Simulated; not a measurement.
# Np4, HSE06: a self-consistent calculation at fixed positions

Program: an electronic-structure code (development build), plane waves with its own PAW datasets. The cell matches entry 9008586 of the Crystallography Open Database, at 1.000 times its volume per atom.

## Input

Lengths are in Å, energies in eV and positions fractional. Keys for the starting density, mixing and convergence are left out.

```yaml
crystal:
  lattice:
    - [4.897, 0.0, 0.0]
    - [0.0, 4.897, 0.0]
    - [0.0, 0.0, 3.388]
  atoms:
    - { symbol: Np, position: [0.0, 0.0, 0.0] }
    - { symbol: Np, position: [0.5, 0.5, 0.0] }
    - { symbol: Np, position: [0.0, 0.5, 0.625] }
    - { symbol: Np, position: [0.5, 0.0, 0.375] }
kpoints:
  mp_grid: { grid: [2, 2, 4], shift: [0, 0, 0] }
magnetization:
  spin_polarized: false
scf:
  occupations: { method: fermi_dirac, width: 0.0593 }
hamiltonian:
  pseudopotentials: { kind: paw }
  xc: hse06
basis:
  ecutwfc: 420
```

## Result

The hybrid ran on the mesh above. Its free energy and density were then corrected to a 4×4×5 mesh, by adding the change that a PBE run showed between the two meshes.

- Free energy: -58245.9178 eV per cell, -14561.4794 eV per atom (its zero depends on the PAW datasets)
- Valence electrons: 60
- k-points at the start of the run: 9
- Spin: not polarised

Electrons near each atom are the smooth valence density's integral over a sphere (radii in Å: Np 1.40). The spheres may overlap, only waves up to 11 Å⁻¹ are summed, and the values aren't ionic charges.

| Atom | Electrons |
|---|---|
| Np 1 | 12.68 |
| Np 2 | 12.68 |
| Np 3 | 12.67 |
| Np 4 | 12.67 |

Long-wave Fourier components of the smooth valence density, as the integral over the cell of the density times exp(-iG·r), in electrons:

| h k l | d, Å | Re | Im |
|---|---|---|---|
| 0 0 1 | 3.388 | 4.66 | 0.00 |
| 0 1 1 | 2.786 | 0.00 | -8.25 |
| 0 1 -1 | 2.786 | 0.00 | 8.25 |
| 1 0 1 | 2.786 | 0.00 | 8.25 |
| 1 0 -1 | 2.786 | 0.00 | -8.25 |
| 0 2 0 | 2.449 | 17.6 | 0.00 |
| 2 0 0 | 2.449 | 17.6 | 0.00 |
| 1 1 1 | 2.422 | 14.6 | 0.00 |
| 1 1 -1 | 2.422 | 14.6 | 0.00 |
| 1 -1 1 | 2.422 | 14.6 | 0.00 |
| 1 -1 -1 | 2.422 | 14.6 | 0.00 |
| 0 2 1 | 1.984 | 1.56 | 0.00 |
| 0 2 -1 | 1.984 | 1.56 | 0.00 |
| 2 0 1 | 1.984 | 1.56 | 0.00 |

This state isn't known to be the ground state.
